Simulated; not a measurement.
# F4Cs2Ag, PBE with spin-orbit coupling: a self-consistent calculation at fixed positions

Program: an electronic-structure code (development build), plane waves with its own PAW datasets. The cell is a known structure type with other elements put in, at an estimated volume, with no exact symmetry. It was generated, and needn't be a real material.

## Input

Lengths are in Å, energies in eV and positions fractional. Keys for the starting density, mixing and convergence are left out.

```yaml
crystal:
  lattice:
    - [0.00729938, 4.52024805, -0.00138088]
    - [4.5173489, 0.00729938, 0.00505785]
    - [2.25449039, 2.26591322, -7.00134966]
  atoms:
    - { symbol: F, position: [0.168428, 0.16422, 0.673205] }
    - { symbol: F, position: [0.863435, 0.850296, 0.287338] }
    - { symbol: Cs, position: [0.359361, 0.339806, 0.276604] }
    - { symbol: Cs, position: [0.586611, 0.632555, 0.742476] }
    - { symbol: F, position: [0.552066, 0.01674, 0.995964] }
    - { symbol: F, position: [0.999876, 0.506412, 0.992475] }
    - { symbol: Ag, position: [0.972068, 0.035831, 0.027511] }
kpoints:
  mp_grid: { grid: [4, 4, 3], shift: [0.0, 0.0, 0.0] }
magnetization:
  noncollinear: true
  spin_orbit: true
scf:
  occupations: { method: fermi_dirac, width: 0.1107 }
hamiltonian:
  pseudopotentials: { kind: paw_fr }
  xc: pbe
basis:
  ecutwfc: 420
```

## Result

- Free energy: -22178.3166 eV per cell, -3168.3309 eV per atom (its zero depends on the PAW datasets)
- Energy extrapolated to zero smearing: -22178.2592 eV per cell
- Valence electrons: 65
- k-points at the start of the run: 26
- Spin: spinor wavefunctions, with every site's spin moment under 0.01 μB

Electrons near each atom are the smooth valence density's integral over a sphere (radii in Å: F 0.96, Cs 1.40, Ag 1.40). The spheres may overlap, only waves up to 11 Å⁻¹ are summed, and the values aren't ionic charges.

| Atom | Electrons |
|---|---|
| F 1 | 6.63 |
| F 2 | 6.75 |
| Cs 3 | 6.72 |
| Cs 4 | 6.72 |
| F 5 | 6.71 |
| F 6 | 6.70 |
| Ag 7 | 18.41 |

Long-wave Fourier components of the smooth valence density, as its integral over the cell times exp(-iG·r), in electrons:

| h k l | d, Å | Re | Im |
|---|---|---|---|
| 0 0 1 | 7.003 | 24.4 | -2.87 |
| 1 0 1 | 4.303 | 16.8 | 1.78 |
| 0 1 0 | 4.302 | 15.6 | -4.69 |
| 1 0 0 | 4.301 | 14.9 | 2.59 |
| 0 1 1 | 4.296 | 14.0 | -5.98 |
| 0 0 2 | 3.502 | 8.41 | -5.20 |
| 0 1 -1 | 3.250 | 8.04 | 1.82 |
| 1 0 2 | 3.248 | 8.28 | -1.48 |
| 1 0 -1 | 3.247 | 6.88 | 9.83 |
| 0 1 2 | 3.243 | 5.51 | -10.1 |
| 1 1 1 | 3.200 | 19.9 | 0.38 |
| 1 -1 0 | 3.190 | 18.8 | 6.00 |
| 1 1 0 | 2.912 | -2.40 | 2.33 |
| 1 1 2 | 2.910 | -3.66 | -3.48 |

This state isn't known to be the ground state.
